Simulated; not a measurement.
# SrB6, a composed functional: a self-consistent calculation at fixed positions

Program: an electronic-structure code (development build), plane waves with its own PAW datasets. The cell is a known structure type with other elements put in, at an estimated volume. It was generated, and needn't be a real material.

## Input

Lengths are in Å, energies in eV and positions fractional. Keys for the starting density, mixing and convergence are left out.

```yaml
crystal:
  lattice:
    - [4.23255, 0.0, 0.0]
    - [0.0, 4.23255, 0.0]
    - [0.0, 0.0, 4.23255]
  atoms:
    - { symbol: Sr, position: [0.0, 0.0, 0.0] }
    - { symbol: B, position: [0.5, 0.5, 0.2] }
    - { symbol: B, position: [0.5, 0.5, 0.8] }
    - { symbol: B, position: [0.2, 0.5, 0.5] }
    - { symbol: B, position: [0.8, 0.5, 0.5] }
    - { symbol: B, position: [0.5, 0.2, 0.5] }
    - { symbol: B, position: [0.5, 0.8, 0.5] }
kpoints:
  mp_grid: { grid: [4, 4, 4], shift: [0.0, 0.0, 0.0] }
magnetization:
  spin_polarized: false
scf:
  occupations: { method: fermi_dirac, width: 0.1265 }
  lower_state_search: "off"
hamiltonian:
  pseudopotentials: { kind: paw }
  xc: { exchange: { pbe: 0.59, b88: 0.41 }, correlation: lyp }
basis:
  ecutwfc: 420
```

## Result

- Free energy: -4487.9972 eV per cell, -641.1425 eV per atom (its zero depends on the PAW datasets)
- Energy extrapolated to zero smearing: -4487.9836 eV per cell
- Valence electrons: 28
- k-points at the start of the run: 10
- Spin: not polarised

Electrons near each atom are the smooth valence density's integral over a sphere (radii in Å: Sr 1.40, B 1.15). The spheres may overlap, only waves up to 11 Å⁻¹ are summed, and the values aren't ionic charges.

| Atom | Electrons |
|---|---|
| Sr 1 | 8.04 |
| B 2 | 3.45 |
| B 3 | 3.45 |
| B 4 | 3.45 |
| B 5 | 3.45 |
| B 6 | 3.45 |
| B 7 | 3.45 |

Long-wave Fourier components of the smooth valence density, as its integral over the cell times exp(-iG·r), in electrons:

| h k l | d, Å | Re | Im |
|---|---|---|---|
| 0 0 1 | 4.233 | -0.67 | 0.00 |
| 0 1 0 | 4.233 | -0.67 | 0.00 |
| 1 0 0 | 4.233 | -0.67 | 0.00 |
| 0 1 1 | 2.993 | 5.66 | 0.00 |
| 0 1 -1 | 2.993 | 5.66 | 0.00 |
| 1 0 1 | 2.993 | 5.66 | 0.00 |
| 1 0 -1 | 2.993 | 5.66 | 0.00 |
| 1 1 0 | 2.993 | 5.66 | 0.00 |
| 1 -1 0 | 2.993 | 5.66 | 0.00 |
| 1 1 1 | 2.444 | 5.45 | 0.00 |
| 1 1 -1 | 2.444 | 5.45 | 0.00 |
| 1 -1 1 | 2.444 | 5.45 | 0.00 |
| 1 -1 -1 | 2.444 | 5.45 | 0.00 |
| 0 0 2 | 2.116 | 4.19 | 0.00 |

This state isn't known to be the ground state.
